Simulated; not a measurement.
# Cu2Te2, PBE +U: a self-consistent calculation at fixed positions

Program: an electronic-structure code (development build), plane waves with its own PAW datasets. The cell is a known structure type with other elements put in, at an estimated volume. It was generated, and needn't be a real material.

## Input

Lengths are in Å, energies in eV and positions fractional. Keys for the starting density, mixing and convergence are left out.

```yaml
crystal:
  lattice:
    - [2.91189514, 2.91189514, 0.0]
    - [-2.91189514, 2.91189514, 0.0]
    - [0.0, 0.0, 5.82379028]
  atoms:
    - { symbol: Cu, position: [0.0, 0.0, 0.0], spin: 1.0 }
    - { symbol: Cu, position: [0.5, 0.5, 0.5], spin: 1.0 }
    - { symbol: Te, position: [0.0, 0.0, 0.5] }
    - { symbol: Te, position: [0.5, 0.5, 0.0] }
kpoints:
  mp_grid: { grid: [5, 5, 3], shift: [0.5, 0.5, 0.0] }
magnetization:
  spin_polarized: true
scf:
  occupations: { method: gaussian, width: 0.0561 }
hamiltonian:
  pseudopotentials: { kind: paw }
  xc: pbe
  hubbard:
    sites: [{ species: Cu, l: d, u_eff: 6.78 }]
    projectors: all-electron-ortho-atomic
basis:
  ecutwfc: 420
```

## Result

- Free energy: -27208.3541 eV per cell, -6802.0885 eV per atom (its zero depends on the PAW datasets)
- Energy extrapolated to zero smearing: -27208.3484 eV per cell
- Valence electrons: 70
- k-points at the start of the run: 12
- Spin: collinear, with every site's spin moment under 0.01 μB

Electrons near each atom are the smooth valence density's integral over a sphere (radii in Å: Cu 1.40, Te 1.40). The spheres may overlap, only waves up to 11 Å⁻¹ are summed, and the values aren't ionic charges.

| Atom | Electrons |
|---|---|
| Cu 1 | 18.16 |
| Cu 2 | 18.16 |
| Te 3 | 13.87 |
| Te 4 | 13.87 |

Long-wave Fourier components of the smooth valence density, as the integral over the cell of the density times exp(-iG·r), in electrons:

| h k l | d, Å | Re | Im |
|---|---|---|---|
| 0 1 1 | 3.362 | 10.1 | 0.00 |
| 0 1 -1 | 3.362 | 10.1 | 0.00 |
| 1 0 1 | 3.362 | 10.1 | 0.00 |
| 1 0 -1 | 3.362 | 10.1 | 0.00 |
| 1 1 0 | 2.912 | 46.9 | 0.00 |
| 0 0 2 | 2.912 | 46.9 | 0.00 |
| 1 -1 0 | 2.912 | 46.9 | 0.00 |
| 0 2 0 | 2.059 | 35.9 | 0.00 |
| 1 1 2 | 2.059 | 35.9 | 0.00 |
| 1 1 -2 | 2.059 | 35.9 | 0.00 |
| 1 -1 2 | 2.059 | 35.9 | 0.00 |
| 1 -1 -2 | 2.059 | 35.9 | 0.00 |
| 2 0 0 | 2.059 | 35.9 | 0.00 |
| 1 2 1 | 1.756 | 10.5 | 0.00 |

This state isn't known to be the ground state.
